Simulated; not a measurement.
# Cu2Si4Ba2, r2SCAN: a self-consistent calculation at fixed positions

Program: an electronic-structure code (development build), plane waves with its own PAW datasets. The cell is a known structure type with other elements put in, then strained and with its atoms displaced. It was generated, and needn't be a real material.

## Input

Lengths are in Å, energies in eV and positions fractional. Keys for the starting density, mixing and convergence are left out.

```yaml
crystal:
  lattice:
    - [3.068421, 4.865159, -0.06756]
    - [3.040733, -4.847914, 0.032205]
    - [0.029185, 0.051292, -4.893901]
  atoms:
    - { symbol: Cu, position: [0.988028, 0.961421, 0.97541] }
    - { symbol: Cu, position: [0.020858, 0.004018, 0.5363] }
    - { symbol: Si, position: [0.376569, 0.1625, 0.758944] }
    - { symbol: Si, position: [0.69867, 0.831897, 0.271476] }
    - { symbol: Si, position: [0.16591, 0.344825, 0.248321] }
    - { symbol: Si, position: [0.820379, 0.636259, 0.70012] }
    - { symbol: Ba, position: [0.342291, 0.659905, 0.76123] }
    - { symbol: Ba, position: [0.653432, 0.374101, 0.256777] }
kpoints:
  mp_grid: { grid: [4, 4, 4], shift: [0.5, 0.5, 0.0] }
magnetization:
  spin_polarized: false
scf:
  occupations: { method: fermi_dirac }
  lower_state_search: "off"
hamiltonian:
  pseudopotentials: { kind: paw }
  xc: r2scan
basis:
  ecutwfc: 500
```

## Result

- Free energy: -27740.8424 eV per cell, -3467.6053 eV per atom (its zero depends on the PAW datasets)
- Energy extrapolated to zero smearing: -27740.7927 eV per cell
- Valence electrons: 74
- k-points at the start of the run: 32
- Spin: not polarised

Electrons near each atom are the smooth valence density's integral over a sphere (radii in Å: Cu 1.40, Si 1.40, Ba 1.40). The spheres may overlap, only waves up to 11 Å⁻¹ are summed, and the values aren't ionic charges.

| Atom | Electrons |
|---|---|
| Cu 1 | 19.47 |
| Cu 2 | 19.61 |
| Si 3 | 3.64 |
| Si 4 | 3.97 |
| Si 5 | 3.45 |
| Si 6 | 4.01 |
| Ba 7 | 7.68 |
| Ba 8 | 7.83 |

Long-wave Fourier components of the smooth valence density, as its integral over the cell times exp(-iG·r), in electrons:

| h k l | d, Å | Re | Im |
|---|---|---|---|
| 1 0 0 | 5.184 | 26.4 | -0.24 |
| 0 1 0 | 5.158 | 25.0 | 4.44 |
| 0 0 1 | 4.893 | -0.57 | 6.37 |
| 1 -1 0 | 4.856 | 34.1 | -5.71 |
| 1 0 1 | 3.596 | 7.77 | 7.19 |
| 0 1 -1 | 3.552 | 7.23 | -2.80 |
| 0 1 1 | 3.548 | -7.16 | 10.4 |
| 1 0 -1 | 3.522 | -7.50 | -3.25 |
| 1 -1 1 | 3.483 | -2.47 | 3.79 |
| 1 -1 -1 | 3.411 | 1.83 | -4.29 |
| 1 1 0 | 3.054 | 30.9 | 1.94 |
| 2 -1 0 | 2.867 | 34.2 | -2.94 |
| 1 -2 0 | 2.854 | 32.7 | -6.02 |
| 1 1 1 | 2.605 | -0.39 | 11.5 |

This state isn't known to be the ground state.
